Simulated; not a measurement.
# OH2, a composed functional: a self-consistent calculation at fixed positions

Program: an electronic-structure code (development build), plane waves with its own PAW datasets. The system is an isolated atom, molecule or cluster in a periodic box.

## Input

Lengths are in Å, energies in eV and positions fractional. Keys for the starting density, mixing and convergence are left out.

```yaml
crystal:
  lattice:
    - [11.532907, 0.0, 0.0]
    - [0.0, 11.731411, 0.0]
    - [0.0, 0.0, 12.529438]
  atoms:
    - { symbol: O, position: [0.480261836, 0.527864538, 0.519364053] }
    - { symbol: H, position: [0.490335994, 0.517710616, 0.442064135] }
    - { symbol: H, position: [0.519738164, 0.472135462, 0.557935865] }
kpoints:
  mp_grid: { grid: [1, 1, 1], shift: [0.0, 0.0, 0.0] }
magnetization:
  spin_polarized: false
scf:
  occupations: { method: fixed }
  lower_state_search: "off"
hamiltonian:
  pseudopotentials: { kind: paw }
  xc: { exchange: r2scan, correlation: pbe }
basis:
  ecutwfc: 500
```

## Result

- Free energy: -600.4986 eV per cell, -200.1662 eV per atom (its zero depends on the PAW datasets)
- Valence electrons: 8
- k-points at the start of the run: 1
- Spin: not polarised

Electrons near each atom are the smooth valence density's integral over a sphere (radii in Å: O 0.95, H 0.66). The spheres may overlap, only waves up to 11 Å⁻¹ are summed, and the values aren't ionic charges.

| Atom | Electrons |
|---|---|
| O 1 | 6.02 |
| H 2 | 1.01 |
| H 3 | 1.15 |

Long-wave Fourier components of the smooth valence density, as its integral over the cell times exp(-iG·r), in electrons:

| h k l | d, Å | Re | Im |
|---|---|---|---|
| 0 0 1 | 12.529 | -7.71 | 0.79 |
| 0 1 0 | 11.731 | -7.68 | 1.09 |
| 1 0 0 | 11.533 | -7.72 | -0.76 |
| 0 1 1 | 8.564 | 7.31 | -1.82 |
| 0 1 -1 | 8.564 | 7.49 | -0.31 |
| 1 0 1 | 8.486 | 7.50 | -0.02 |
| 1 0 -1 | 8.486 | 7.38 | 1.50 |
| 1 1 0 | 8.224 | 7.55 | -0.32 |
| 1 -1 0 | 8.224 | 7.28 | 1.79 |
| 1 1 1 | 6.875 | -7.26 | 1.06 |
| 1 1 -1 | 6.875 | -7.30 | -0.43 |
| 1 -1 1 | 6.875 | -7.16 | -1.03 |
| 1 -1 -1 | 6.875 | -6.87 | -2.45 |
| 0 0 2 | 6.265 | 6.90 | -1.47 |

This state isn't known to be the ground state.
